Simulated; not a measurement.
# SC2N2SeOH6, r2SCAN: a self-consistent calculation at fixed positions

Program: an electronic-structure code (development build), plane waves with its own PAW datasets. The system is an isolated atom, molecule or cluster in a periodic box.

## Input

Lengths are in Å, energies in eV and positions fractional. Keys for the starting density, mixing and convergence are left out.

```yaml
crystal:
  lattice:
    - [14.199127, 0.0, 0.0]
    - [0.0, 14.768436, 0.0]
    - [0.0, 0.0, 14.433846]
  atoms:
    - { symbol: S, position: [0.455487532, 0.463811592, 0.360565788] }
    - { symbol: C, position: [0.500873578, 0.51107031, 0.468516909] }
    - { symbol: "N", position: [0.473416028, 0.451062923, 0.546689535] }
    - { symbol: Se, position: [0.563395244, 0.352396902, 0.548251112] }
    - { symbol: C, position: [0.458582487, 0.603600411, 0.481042376] }
    - { symbol: "N", position: [0.498287682, 0.647603098, 0.563937124] }
    - { symbol: O, position: [0.474801134, 0.625255543, 0.639434212] }
    - { symbol: H, position: [0.366526119, 0.496277667, 0.366753024] }
    - { symbol: H, position: [0.574017914, 0.516510506, 0.460153119] }
    - { symbol: H, position: [0.410061282, 0.426421325, 0.535994768] }
    - { symbol: H, position: [0.633473881, 0.397501523, 0.61433964] }
    - { symbol: H, position: [0.380793865, 0.595876248, 0.489718881] }
    - { symbol: H, position: [0.467330816, 0.643099164, 0.419567697] }
kpoints:
  mp_grid: { grid: [1, 1, 1], shift: [0.0, 0.0, 0.0] }
magnetization:
  spin_polarized: false
scf:
  occupations: { method: fermi_dirac }
  lower_state_search: "off"
hamiltonian:
  pseudopotentials: { kind: paw }
  xc: r2scan
basis:
  ecutwfc: 500
```

## Result

- Free energy: -8316.4900 eV per cell, -639.7300 eV per atom (its zero depends on the PAW datasets)
- Energy extrapolated to zero smearing: -8316.4887 eV per cell
- Valence electrons: 52
- k-points at the start of the run: 1
- Spin: not polarised

Electrons near each atom are the smooth valence density's integral over a sphere (radii in Å: S 1.32, C 1.06, N 1.02, Se 1.40, O 0.95, H 0.66). The spheres may overlap, only waves up to 11 Å⁻¹ are summed, and the values aren't ionic charges.

| Atom | Electrons |
|---|---|
| S 1 | 5.66 |
| C 2 | 4.65 |
| N 3 | 5.29 |
| Se 4 | 15.19 |
| C 5 | 4.78 |
| N 6 | 5.74 |
| O 7 | 6.01 |
| H 8 | 0.76 |
| H 9 | 0.94 |
| H 10 | 1.03 |
| H 11 | 0.66 |
| H 12 | 0.85 |
| H 13 | 0.91 |

Long-wave Fourier components of the smooth valence density, as its integral over the cell times exp(-iG·r), in electrons:

| h k l | d, Å | Re | Im |
|---|---|---|---|
| 0 1 0 | 14.768 | -38.8 | -4.21 |
| 0 0 1 | 14.434 | -44.3 | 6.36 |
| 1 0 0 | 14.199 | -48.0 | 0.83 |
| 0 1 1 | 10.322 | 32.4 | 2.23 |
| 0 1 -1 | 10.322 | 33.3 | 7.35 |
| 1 1 0 | 10.236 | 41.9 | 4.04 |
| 1 -1 0 | 10.236 | 29.8 | -2.21 |
| 1 0 1 | 10.122 | 38.0 | -7.72 |
| 1 0 -1 | 10.122 | 43.9 | 4.54 |
| 1 1 1 | 8.349 | -32.8 | 0.78 |
| 1 1 -1 | 8.349 | -38.9 | -8.65 |
| 1 -1 1 | 8.349 | -23.4 | 4.11 |
| 1 -1 -1 | 8.349 | -26.2 | 3.26 |
| 0 2 0 | 7.384 | 10.2 | 4.81 |

This state isn't known to be the ground state.
